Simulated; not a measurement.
# Sr2MoFeO6, LDA: a self-consistent calculation at fixed positions

Program: an electronic-structure code (development build), plane waves with its own PAW datasets. The cell is a slab in vacuum. It was generated, and needn't be a real material.

## Input

Lengths are in Å, energies in eV and positions fractional. Keys for the starting density, mixing and convergence are left out.

```yaml
crystal:
  lattice:
    - [5.45386, 0.0, 0.0]
    - [-0.16695, -5.427435, 0.0]
    - [0.0, 0.0, 16.731804]
  atoms:
    - { symbol: Sr, position: [0.122116, 0.366152, 0.170037] }
    - { symbol: Sr, position: [0.595616, 0.886124, 0.164882] }
    - { symbol: Mo, position: [0.62038, 0.378581, 0.055095] }
    - { symbol: Fe, position: [0.116817, 0.88211, 0.050714] }
    - { symbol: O, position: [0.598837, 0.380887, 0.172352] }
    - { symbol: O, position: [0.099027, 0.870622, 0.160369] }
    - { symbol: O, position: [0.35606, 0.619581, 0.052162] }
    - { symbol: O, position: [0.364177, 0.126317, 0.057689] }
    - { symbol: O, position: [0.85894, 0.14066, 0.047961] }
    - { symbol: O, position: [0.858631, 0.620505, 0.056391] }
kpoints:
  mp_grid: { grid: [4, 4, 1], shift: [0.5, 0.0, 0.0] }
magnetization:
  spin_polarized: false
scf:
  occupations: { method: fermi_dirac }
  lower_state_search: "off"
hamiltonian:
  pseudopotentials: { kind: paw }
  xc: lda
basis:
  ecutwfc: 420
```

## Result

- Free energy: -19486.1292 eV per cell, -1948.6129 eV per atom (its zero depends on the PAW datasets)
- Energy extrapolated to zero smearing: -19486.0522 eV per cell
- Valence electrons: 86
- k-points at the start of the run: 8
- Spin: not polarised

Electrons near each atom are the smooth valence density's integral over a sphere (radii in Å: Sr 1.40, Mo 1.40, Fe 1.40, O 0.95). The spheres may overlap, only waves up to 11 Å⁻¹ are summed, and the values aren't ionic charges.

| Atom | Electrons |
|---|---|
| Sr 1 | 8.03 |
| Sr 2 | 8.04 |
| Mo 3 | 13.65 |
| Fe 4 | 16.49 |
| O 5 | 5.62 |
| O 6 | 5.58 |
| O 7 | 5.62 |
| O 8 | 5.70 |
| O 9 | 5.66 |
| O 10 | 5.70 |

Long-wave Fourier components of the smooth valence density, as the integral over the cell of the density times exp(-iG·r), in electrons:

| h k l | d, Å | Re | Im |
|---|---|---|---|
| 0 0 1 | 16.732 | 66.0 | -44.5 |
| 0 0 2 | 8.366 | 25.6 | -57.1 |
| 0 0 3 | 5.577 | -0.76 | -40.3 |
| 1 0 0 | 5.451 | 1.52 | -2.76 |
| 0 1 0 | 5.427 | 2.11 | 0.83 |
| 1 0 1 | 5.183 | 0.82 | -2.00 |
| 1 0 -1 | 5.183 | 3.36 | -2.67 |
| 0 1 1 | 5.163 | 2.06 | 1.06 |
| 0 1 -1 | 5.163 | 2.64 | 1.83 |
| 1 0 2 | 4.567 | 1.07 | -1.85 |
| 1 0 -2 | 4.567 | 4.92 | -0.92 |
| 0 1 2 | 4.553 | 3.17 | 0.77 |
| 0 1 -2 | 4.553 | 1.66 | 3.62 |
| 0 0 4 | 4.183 | -1.31 | -22.2 |

This state isn't known to be the ground state. Spin polarisation was switched off, and a magnetic state may lie much lower.
